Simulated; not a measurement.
# Yb2B2O6, revPBE: a self-consistent calculation at fixed positions

Program: an electronic-structure code (development build), plane waves with its own PAW datasets. The cell is strained, with displaced atoms. It was generated, and needn't be a real material.

## Input

Lengths are in Å, energies in eV and positions fractional. Keys for the starting density, mixing and convergence are left out.

```yaml
crystal:
  lattice:
    - [2.456543, 4.111828, 0.046071]
    - [-2.333217, 4.040626, -0.018714]
    - [0.030444, -2.700041, 5.496802]
  atoms:
    - { symbol: Yb, position: [0.00851, 0.003523, 0.987127] }
    - { symbol: Yb, position: [0.514122, 0.473399, 0.508945] }
    - { symbol: B, position: [0.283441, 0.234495, 0.761269] }
    - { symbol: B, position: [0.801208, 0.740853, 0.273381] }
    - { symbol: O, position: [0.554637, 0.266809, 0.755366] }
    - { symbol: O, position: [0.982869, 0.529282, 0.755557] }
    - { symbol: O, position: [0.264397, 0.979841, 0.729833] }
    - { symbol: O, position: [0.458354, 0.797859, 0.273334] }
    - { symbol: O, position: [0.054864, 0.440186, 0.263324] }
    - { symbol: O, position: [0.738278, 0.026875, 0.242703] }
kpoints:
  mp_grid: { grid: [5, 5, 3], shift: [0.0, 0.0, 0.5] }
magnetization:
  spin_polarized: false
scf:
  occupations: { method: fermi_dirac }
  lower_state_search: "off"
hamiltonian:
  pseudopotentials: { kind: paw }
  xc: revpbe
basis:
  ecutwfc: 420
```

## Result

- Free energy: -31342.2920 eV per cell, -3134.2292 eV per atom (its zero depends on the PAW datasets)
- Energy extrapolated to zero smearing: -31342.0502 eV per cell
- Valence electrons: 90
- k-points at the start of the run: 38
- Spin: not polarised

Electrons near each atom are the smooth valence density's integral over a sphere (radii in Å: Yb 1.40, B 1.15, O 0.95). The spheres may overlap, only waves up to 11 Å⁻¹ are summed, and the values aren't ionic charges.

| Atom | Electrons |
|---|---|
| Yb 1 | 22.26 |
| Yb 2 | 22.40 |
| B 3 | 6.20 |
| B 4 | 5.44 |
| O 5 | 5.99 |
| O 6 | 5.89 |
| O 7 | 6.15 |
| O 8 | 5.76 |
| O 9 | 5.98 |
| O 10 | 6.00 |

Long-wave Fourier components of the smooth valence density, as the integral over the cell of the density times exp(-iG·r), in electrons:

| h k l | d, Å | Re | Im |
|---|---|---|---|
| 0 0 1 | 5.504 | -1.57 | 2.90 |
| 1 0 0 | 4.080 | -0.48 | -0.19 |
| 1 1 -1 | 3.951 | 0.25 | -5.66 |
| 0 1 0 | 3.938 | 1.62 | -4.87 |
| 1 0 -1 | 3.692 | 28.8 | -1.53 |
| 0 1 -1 | 3.683 | 26.8 | 3.11 |
| 1 1 0 | 3.663 | 25.7 | 0.28 |
| 1 0 1 | 2.977 | 39.3 | -1.35 |
| 1 1 -2 | 2.892 | 39.7 | 0.28 |
| 0 1 1 | 2.872 | 38.4 | 0.01 |
| 0 0 2 | 2.752 | 3.21 | 2.28 |
| 0 1 -2 | 2.591 | 0.05 | -3.52 |
| 1 1 1 | 2.573 | 0.52 | 2.78 |
| 1 0 -2 | 2.560 | 0.34 | -2.70 |

This state isn't known to be the ground state.
